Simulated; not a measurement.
# Co6W2, HSE06: a self-consistent calculation at fixed positions

Program: an electronic-structure code (development build), plane waves with its own PAW datasets. The cell is strained, with displaced atoms. It was generated, and needn't be a real material.

## Input

Lengths are in Å, energies in eV and positions fractional. Keys for the starting density, mixing and convergence are left out.

```yaml
crystal:
  lattice:
    - [2.539498, 4.341113, 0.004484]
    - [-2.549208, 4.346719, -0.003995]
    - [0.006823, 0.000227, 4.056628]
  atoms:
    - { symbol: Co, position: [0.827299, 0.834656, 0.242608] }
    - { symbol: Co, position: [0.1836, 0.649171, 0.759637] }
    - { symbol: Co, position: [0.337838, 0.832123, 0.253372] }
    - { symbol: Co, position: [0.167718, 0.177539, 0.751281] }
    - { symbol: Co, position: [0.826329, 0.327441, 0.251173] }
    - { symbol: Co, position: [0.668775, 0.15946, 0.752497] }
    - { symbol: W, position: [0.328228, 0.337739, 0.241061] }
    - { symbol: W, position: [0.668547, 0.669027, 0.743976] }
kpoints:
  mp_grid: { grid: [3, 3, 3], shift: [0, 0, 0] }
magnetization:
  spin_polarized: false
scf:
  occupations: { method: fermi_dirac }
hamiltonian:
  pseudopotentials: { kind: paw }
  xc: hse06
basis:
  ecutwfc: 420
```

## Result

The hybrid ran on the mesh above. Its free energy and density were then corrected to a 4×4×5 mesh, by adding the change that a PBE run showed between the two meshes.

- Free energy: -51511.1904 eV per cell, -6438.8988 eV per atom (its zero depends on the PAW datasets)
- Valence electrons: 130
- k-points at the start of the run: 14
- Spin: not polarised

Electrons near each atom are the smooth valence density's integral over a sphere (radii in Å: Co 1.39, W 1.40). The spheres may overlap, only waves up to 11 Å⁻¹ are summed, and the values aren't ionic charges.

| Atom | Electrons |
|---|---|
| Co 1 | 17.48 |
| Co 2 | 17.53 |
| Co 3 | 17.47 |
| Co 4 | 17.49 |
| Co 5 | 17.46 |
| Co 6 | 17.47 |
| W 7 | 12.86 |
| W 8 | 12.83 |

Long-wave Fourier components of the smooth valence density, as its integral over the cell times exp(-iG·r), in electrons:

| h k l | d, Å | Re | Im |
|---|---|---|---|
| 0 1 0 | 4.395 | 3.28 | -1.05 |
| 1 0 0 | 4.387 | 2.24 | 0.02 |
| 1 1 0 | 4.344 | 3.30 | 1.22 |
| 0 0 1 | 4.057 | 1.65 | -0.01 |
| 0 1 -1 | 2.985 | -10.3 | 1.70 |
| 1 0 1 | 2.983 | 11.1 | -0.59 |
| 0 1 1 | 2.977 | 9.94 | -1.45 |
| 1 0 -1 | 2.974 | -9.92 | -0.52 |
| 1 1 1 | 2.965 | -10.2 | 0.48 |
| 1 1 -1 | 2.965 | 9.89 | 3.83 |
| 1 -1 0 | 2.544 | -11.0 | 5.11 |
| 1 2 0 | 2.519 | -11.1 | -0.90 |
| 2 1 0 | 2.514 | -11.4 | 0.74 |
| 0 2 0 | 2.198 | -34.4 | -0.76 |

This state isn't known to be the ground state.
